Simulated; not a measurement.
# RbO8AuSe2C, PBE: a self-consistent calculation at fixed positions

Program: an electronic-structure code (development build), plane waves with its own PAW datasets. The cell is a crystal's, with a point defect. It was generated, and needn't be a real material.

## Input

Lengths are in Å, energies in eV and positions fractional. Keys for the starting density, mixing and convergence are left out.

```yaml
crystal:
  lattice:
    - [0.148298, 5.320576, 0.010326]
    - [5.550366, -2.507257, -0.100921]
    - [3.551533, 0.080355, -6.572507]
  atoms:
    - { symbol: Rb, position: [0.496673, 0.015111, 0.520874] }
    - { symbol: O, position: [0.714356, 0.387724, 0.074923] }
    - { symbol: O, position: [0.340636, 0.681552, 0.914898] }
    - { symbol: Au, position: [0.00102, 0.99373, 0.007139] }
    - { symbol: O, position: [0.329211, 0.218302, 0.793939] }
    - { symbol: O, position: [0.156563, 0.762017, 0.221867] }
    - { symbol: O, position: [0.66461, 0.788175, 0.190174] }
    - { symbol: O, position: [0.880791, 0.225536, 0.792927] }
    - { symbol: Se, position: [0.707941, 0.398097, 0.83482] }
    - { symbol: Se, position: [0.306914, 0.606763, 0.156962] }
    - { symbol: O, position: [0.85875, 0.721395, 0.646397] }
    - { symbol: O, position: [0.140211, 0.301753, 0.335072] }
    - { symbol: C, position: [0.19929, 0.381455, 0.500979] }
kpoints:
  mp_grid: { grid: [4, 4, 3], shift: [0.0, 0.0, 0.0] }
magnetization:
  spin_polarized: false
scf:
  occupations: { method: fermi_dirac }
  lower_state_search: "off"
hamiltonian:
  pseudopotentials: { kind: paw }
  xc: pbe
basis:
  ecutwfc: 420
```

## Result

- Free energy: -32124.6114 eV per cell, -2471.1240 eV per atom (its zero depends on the PAW datasets)
- Energy extrapolated to zero smearing: -32124.5703 eV per cell
- Valence electrons: 112
- k-points at the start of the run: 26
- Spin: not polarised

Electrons near each atom are the smooth valence density's integral over a sphere (radii in Å: Rb 1.40, O 0.95, Au 1.40, Se 1.40, C 1.06). The spheres may overlap, only waves up to 11 Å⁻¹ are summed, and the values aren't ionic charges.

| Atom | Electrons |
|---|---|
| Rb 1 | 7.46 |
| O 2 | 5.59 |
| O 3 | 5.72 |
| Au 4 | 18.68 |
| O 5 | 5.64 |
| O 6 | 5.78 |
| O 7 | 5.74 |
| O 8 | 5.74 |
| Se 9 | 16.64 |
| Se 10 | 17.95 |
| O 11 | 5.69 |
| O 12 | 5.96 |
| C 13 | 3.45 |

Long-wave Fourier components of the smooth valence density, as its integral over the cell times exp(-iG·r), in electrons:

| h k l | d, Å | Re | Im |
|---|---|---|---|
| 0 0 1 | 6.511 | 30.9 | 0.79 |
| 0 1 1 | 5.381 | 19.0 | 5.59 |
| 0 1 0 | 4.898 | -6.90 | 0.06 |
| 1 0 0 | 4.774 | 6.06 | -2.76 |
| 1 -1 0 | 4.575 | 2.98 | 3.10 |
| 1 0 1 | 4.368 | -13.2 | 2.73 |
| 1 -1 -1 | 4.238 | -14.4 | -0.76 |
| 0 1 2 | 3.662 | 44.1 | -1.31 |
| 1 0 -1 | 3.481 | 26.1 | 3.51 |
| 1 -1 1 | 3.390 | 25.7 | -1.23 |
| 0 0 2 | 3.256 | -4.70 | -2.93 |
| 0 1 -1 | 3.228 | -20.4 | 2.14 |
| 1 1 1 | 3.144 | 46.9 | -6.56 |
| 1 0 2 | 3.041 | 2.41 | 0.19 |

This state isn't known to be the ground state.
